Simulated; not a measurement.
# CsCd3ZnAs3, PBEsol: a self-consistent calculation at fixed positions

Program: an electronic-structure code (development build), plane waves with its own PAW datasets. The cell is a crystal's, with a point defect. It was generated, and needn't be a real material.

## Input

Lengths are in Å, energies in eV and positions fractional. Keys for the starting density, mixing and convergence are left out.

```yaml
crystal:
  lattice:
    - [4.580836, -0.025458, 0.040401]
    - [-0.025458, 4.515882, 0.008924]
    - [0.096867, 0.021395, 10.796438]
  atoms:
    - { symbol: Cs, position: [0.08533, 0.987954, 0.496008] }
    - { symbol: Cd, position: [0.938739, 0.519948, 0.140415] }
    - { symbol: Cd, position: [0.50414, 0.042755, 0.168819] }
    - { symbol: Zn, position: [0.972817, 0.496893, 0.847221] }
    - { symbol: Cd, position: [0.551639, 0.035068, 0.848265] }
    - { symbol: As, position: [0.537199, 0.600601, 0.319357] }
    - { symbol: As, position: [0.544513, 0.51694, 0.684571] }
    - { symbol: As, position: [0.975603, 0.994854, 0.012679] }
kpoints:
  mp_grid: { grid: [4, 4, 2], shift: [0.5, 0.0, 0.0] }
magnetization:
  spin_polarized: false
scf:
  occupations: { method: fermi_dirac, width: 0.0545 }
  lower_state_search: "off"
hamiltonian:
  pseudopotentials: { kind: paw }
  xc: pbesol
basis:
  ecutwfc: 420
```

## Result

- Free energy: -47858.2199 eV per cell, -5982.2775 eV per atom (its zero depends on the PAW datasets)
- Energy extrapolated to zero smearing: -47858.2141 eV per cell
- Valence electrons: 126
- k-points at the start of the run: 16
- Spin: not polarised

Electrons near each atom are the smooth valence density's integral over a sphere (radii in Å: Cs 1.40, Cd 1.40, Zn 1.40, As 1.40). The spheres may overlap, only waves up to 11 Å⁻¹ are summed, and the values aren't ionic charges.

| Atom | Electrons |
|---|---|
| Cs 1 | 6.69 |
| Cd 2 | 18.80 |
| Cd 3 | 18.75 |
| Zn 4 | 10.96 |
| Cd 5 | 18.68 |
| As 6 | 13.94 |
| As 7 | 13.83 |
| As 8 | 14.10 |

Long-wave Fourier components of the smooth valence density, as its integral over the cell times exp(-iG·r), in electrons:

| h k l | d, Å | Re | Im |
|---|---|---|---|
| 0 0 1 | 10.795 | 33.8 | -7.72 |
| 0 0 2 | 5.397 | -20.2 | -6.88 |
| 1 0 0 | 4.580 | -14.2 | 19.1 |
| 0 1 0 | 4.516 | 0.87 | 3.37 |
| 1 0 1 | 4.244 | 14.6 | 6.80 |
| 1 0 -1 | 4.189 | 16.4 | 12.8 |
| 0 1 1 | 4.172 | 23.0 | -6.08 |
| 0 1 -1 | 4.160 | 10.7 | -6.73 |
| 0 0 3 | 3.598 | -23.0 | -3.72 |
| 1 0 2 | 3.523 | 35.6 | -15.1 |
| 0 1 2 | 3.470 | 19.2 | 5.30 |
| 1 0 -2 | 3.462 | 34.1 | 0.30 |
| 0 1 -2 | 3.456 | 24.0 | -8.42 |
| 1 -1 0 | 3.234 | -15.2 | -8.53 |

This state isn't known to be the ground state.
